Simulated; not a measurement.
# C2Ba2S6, Hartree-Fock: a self-consistent calculation at fixed positions

Program: an electronic-structure code (development build), plane waves with its own PAW datasets. The cell is a known structure type with other elements put in, then strained and with its atoms displaced. It was generated, and needn't be a real material.

## Input

Lengths are in Å, energies in eV and positions fractional. Keys for the starting density, mixing and convergence are left out.

```yaml
crystal:
  lattice:
    - [3.170375, 5.761716, -0.17545]
    - [-3.142149, 5.745419, -0.14237]
    - [-0.027706, -0.153687, 5.345251]
  atoms:
    - { symbol: C, position: [0.990105, 0.025921, 0.018741] }
    - { symbol: C, position: [0.978443, 0.002249, 0.512534] }
    - { symbol: Ba, position: [0.322476, 0.338122, 0.752537] }
    - { symbol: Ba, position: [0.664045, 0.669822, 0.236188] }
    - { symbol: S, position: [0.1675, 0.193385, 0.286837] }
    - { symbol: S, position: [0.838646, 0.319365, 0.734707] }
    - { symbol: S, position: [0.671255, 0.180796, 0.256661] }
    - { symbol: S, position: [0.818369, 0.854763, 0.745602] }
    - { symbol: S, position: [0.177123, 0.64625, 0.276391] }
    - { symbol: S, position: [0.30763, 0.82689, 0.754788] }
kpoints:
  mp_grid: { grid: [2, 2, 2], shift: [0, 0, 0] }
magnetization:
  spin_polarized: false
scf:
  occupations: { method: methfessel_paxton, width: 0.2117 }
hamiltonian:
  pseudopotentials: { kind: paw }
  xc: hf
basis:
  ecutwfc: 420
```

## Result

The hybrid ran on the mesh above. Its free energy and density were then corrected to a 3×3×4 mesh, by adding the change that a PBE run showed between the two meshes.

- Free energy: -17572.9204 eV per cell, -1757.2920 eV per atom (its zero depends on the PAW datasets)
- Valence electrons: 64
- k-points at the start of the run: 8
- Spin: not polarised

Electrons near each atom are the smooth valence density's integral over a sphere (radii in Å: C 1.06, Ba 1.40, S 1.32). The spheres may overlap, only waves up to 11 Å⁻¹ are summed, and the values aren't ionic charges.

| Atom | Electrons |
|---|---|
| C 1 | 3.09 |
| C 2 | 3.26 |
| Ba 3 | 7.36 |
| Ba 4 | 7.31 |
| S 5 | 5.35 |
| S 6 | 5.31 |
| S 7 | 5.22 |
| S 8 | 5.37 |
| S 9 | 5.13 |
| S 10 | 5.18 |

Long-wave Fourier components of the smooth valence density, as its integral over the cell times exp(-iG·r), in electrons:

| h k l | d, Å | Re | Im |
|---|---|---|---|
| 1 1 0 | 5.747 | 4.49 | 1.15 |
| 1 0 0 | 5.543 | 5.00 | -0.04 |
| 0 1 0 | 5.522 | 3.44 | -1.78 |
| 0 0 1 | 5.339 | -1.79 | 0.13 |
| 1 1 -1 | 4.026 | 2.99 | -1.78 |
| 1 0 -1 | 3.917 | -3.83 | 0.00 |
| 0 1 -1 | 3.873 | -1.91 | -0.75 |
| 1 1 1 | 3.806 | -2.89 | 0.17 |
| 0 1 1 | 3.804 | 1.63 | 2.11 |
| 1 0 1 | 3.778 | 1.09 | 1.41 |
| 2 1 0 | 3.282 | 6.15 | 0.81 |
| 1 2 0 | 3.268 | 5.74 | 0.27 |
| 1 -1 0 | 3.156 | 5.89 | 2.82 |
| 2 2 0 | 2.873 | -4.02 | 0.13 |

This state isn't known to be the ground state.
